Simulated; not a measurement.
# S8RbH5, r2SCAN: a self-consistent calculation at fixed positions

Program: an electronic-structure code (development build), plane waves with its own PAW datasets. The cell is a known structure type with other elements put in, at an estimated volume. It was generated, and needn't be a real material.

## Input

Lengths are in Å, energies in eV and positions fractional. Keys for the starting density, mixing and convergence are left out.

```yaml
crystal:
  lattice:
    - [0.0, 3.311667, 0.0]
    - [8.554979, -1.655833, 0.0]
    - [2.112348, 0.0, -8.028969]
  atoms:
    - { symbol: S, position: [0.2391, 0.4782, 0.8451] }
    - { symbol: S, position: [0.7609, 0.5218, 0.1549] }
    - { symbol: Rb, position: [0.5, 0.0, 0.5] }
    - { symbol: S, position: [0.1695, 0.339, 0.5131] }
    - { symbol: S, position: [0.8305, 0.661, 0.4869] }
    - { symbol: S, position: [0.0869, 0.1738, 0.1724] }
    - { symbol: S, position: [0.9131, 0.8262, 0.8276] }
    - { symbol: S, position: [0.5752, 0.1504, 0.8438] }
    - { symbol: S, position: [0.4248, 0.8496, 0.1562] }
    - { symbol: H, position: [0.2949, 0.5898, 0.3354] }
    - { symbol: H, position: [0.7051, 0.4102, 0.6646] }
    - { symbol: H, position: [0.3422, 0.6844, 0.9823] }
    - { symbol: H, position: [0.6578, 0.3156, 0.0177] }
    - { symbol: H, position: [0.0, 0.0, 0.0] }
kpoints:
  mp_grid: { grid: [6, 2, 3], shift: [0.0, 0.0, 0.5] }
magnetization:
  spin_polarized: false
scf:
  occupations: { method: methfessel_paxton, width: 0.0184 }
  lower_state_search: "off"
hamiltonian:
  pseudopotentials: { kind: paw }
  xc: r2scan
basis:
  ecutwfc: 500
```

## Result

- Free energy: -10586.9016 eV per cell, -756.2073 eV per atom (its zero depends on the PAW datasets)
- Energy extrapolated to zero smearing: -10586.9014 eV per cell
- Valence electrons: 62
- k-points at the start of the run: 20
- Spin: not polarised

Electrons near each atom are the smooth valence density's integral over a sphere (radii in Å: S 1.32, Rb 1.40, H 0.66). The spheres may overlap, only waves up to 11 Å⁻¹ are summed, and the values aren't ionic charges.

| Atom | Electrons |
|---|---|
| S 1 | 4.82 |
| S 2 | 4.82 |
| Rb 3 | 7.52 |
| S 4 | 4.88 |
| S 5 | 4.88 |
| S 6 | 4.91 |
| S 7 | 4.91 |
| S 8 | 4.85 |
| S 9 | 4.85 |
| H 10 | 0.40 |
| H 11 | 0.40 |
| H 12 | 0.39 |
| H 13 | 0.39 |
| H 14 | 0.40 |

Long-wave Fourier components of the smooth valence density, as its integral over the cell times exp(-iG·r), in electrons:

| h k l | d, Å | Re | Im |
|---|---|---|---|
| 0 1 0 | 8.273 | 1.47 | 0.00 |
| 0 0 1 | 8.029 | 0.18 | 0.00 |
| 0 1 -1 | 5.145 | -2.27 | 0.00 |
| 0 2 0 | 4.137 | 3.16 | 0.00 |
| 0 2 1 | 4.130 | -4.97 | 0.00 |
| 0 1 2 | 4.038 | 0.54 | 0.00 |
| 0 0 2 | 4.014 | 4.57 | 0.00 |
| 0 2 -1 | 3.347 | 0.18 | 0.00 |
| 0 2 2 | 3.336 | 3.85 | 0.00 |
| 0 1 -2 | 3.297 | 2.16 | 0.00 |
| 1 0 0 | 3.247 | -1.90 | 0.00 |
| 1 -1 0 | 3.247 | -1.89 | 0.00 |
| 1 0 1 | 3.064 | 1.10 | 0.00 |
| 1 -1 -1 | 3.064 | 1.10 | 0.00 |

This state isn't known to be the ground state.
